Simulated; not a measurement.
# K4P4Na2In2, a composed functional: a self-consistent calculation at fixed positions

Program: an electronic-structure code (development build), plane waves with its own PAW datasets. The cell is strained, with displaced atoms. It was generated, and needn't be a real material.

## Input

Lengths are in Å, energies in eV and positions fractional. Keys for the starting density, mixing and convergence are left out.

```yaml
crystal:
  lattice:
    - [0.016353, -0.038445, 6.803149]
    - [6.815685, 0.016316, 0.016406]
    - [3.417943, 7.633022, -3.436578]
  atoms:
    - { symbol: K, position: [0.824843, 0.409232, 0.637126] }
    - { symbol: K, position: [0.180927, 0.587245, 0.354224] }
    - { symbol: K, position: [0.660957, 0.067086, 0.338335] }
    - { symbol: K, position: [0.34185, 0.95567, 0.652359] }
    - { symbol: P, position: [0.622414, 0.649095, 0.20235] }
    - { symbol: P, position: [0.391295, 0.387967, 0.793978] }
    - { symbol: P, position: [0.915392, 0.818998, 0.829008] }
    - { symbol: P, position: [0.091309, 0.198911, 0.17816] }
    - { symbol: Na, position: [0.228821, 0.998794, 0.993719] }
    - { symbol: Na, position: [0.761371, 0.001478, 0.99636] }
    - { symbol: In, position: [0.759158, 0.494598, 0.005945] }
    - { symbol: In, position: [0.265818, 0.464422, 0.017851] }
kpoints:
  mp_grid: { grid: [3, 3, 3], shift: [0.0, 0.5, 0.0] }
magnetization:
  spin_polarized: false
scf:
  occupations: { method: fermi_dirac, width: 0.1435 }
  lower_state_search: "off"
hamiltonian:
  pseudopotentials: { kind: paw }
  xc: { exchange: r2scan, correlation: pbe }
basis:
  ecutwfc: 500
```

## Result

- Free energy: -23413.9623 eV per cell, -1951.1635 eV per atom (its zero depends on the PAW datasets)
- Energy extrapolated to zero smearing: -23413.9610 eV per cell
- Valence electrons: 100
- k-points at the start of the run: 14
- Spin: not polarised

Electrons near each atom are the smooth valence density's integral over a sphere (radii in Å: K 1.40, P 1.39, Na 1.40, In 1.40). The spheres may overlap, only waves up to 11 Å⁻¹ are summed, and the values aren't ionic charges.

| Atom | Electrons |
|---|---|
| K 1 | 7.83 |
| K 2 | 7.83 |
| K 3 | 7.83 |
| K 4 | 7.82 |
| P 5 | 4.31 |
| P 6 | 4.34 |
| P 7 | 4.38 |
| P 8 | 4.52 |
| Na 9 | 8.34 |
| Na 10 | 8.35 |
| In 11 | 11.39 |
| In 12 | 11.39 |

Long-wave Fourier components of the smooth valence density, as its integral over the cell times exp(-iG·r), in electrons:

| h k l | d, Å | Re | Im |
|---|---|---|---|
| 0 0 1 | 7.605 | 28.1 | -1.76 |
| 1 0 -1 | 6.236 | 2.18 | 0.31 |
| 0 1 1 | 6.231 | -5.02 | 0.42 |
| 0 1 0 | 6.208 | -6.99 | -3.38 |
| 1 0 0 | 6.184 | 0.56 | 0.20 |
| 1 1 0 | 4.827 | -2.37 | 0.29 |
| 1 -1 -1 | 4.803 | 3.86 | -0.31 |
| 1 0 -2 | 4.088 | 3.71 | -0.02 |
| 1 1 -1 | 4.084 | -8.86 | -0.20 |
| 1 -1 -2 | 4.082 | 10.0 | -1.53 |
| 0 1 2 | 4.077 | -8.54 | 1.03 |
| 1 1 1 | 4.067 | 9.85 | 1.18 |
| 0 1 -1 | 4.059 | -3.68 | -3.54 |
| 1 0 1 | 4.043 | 2.91 | 0.33 |

This state isn't known to be the ground state.
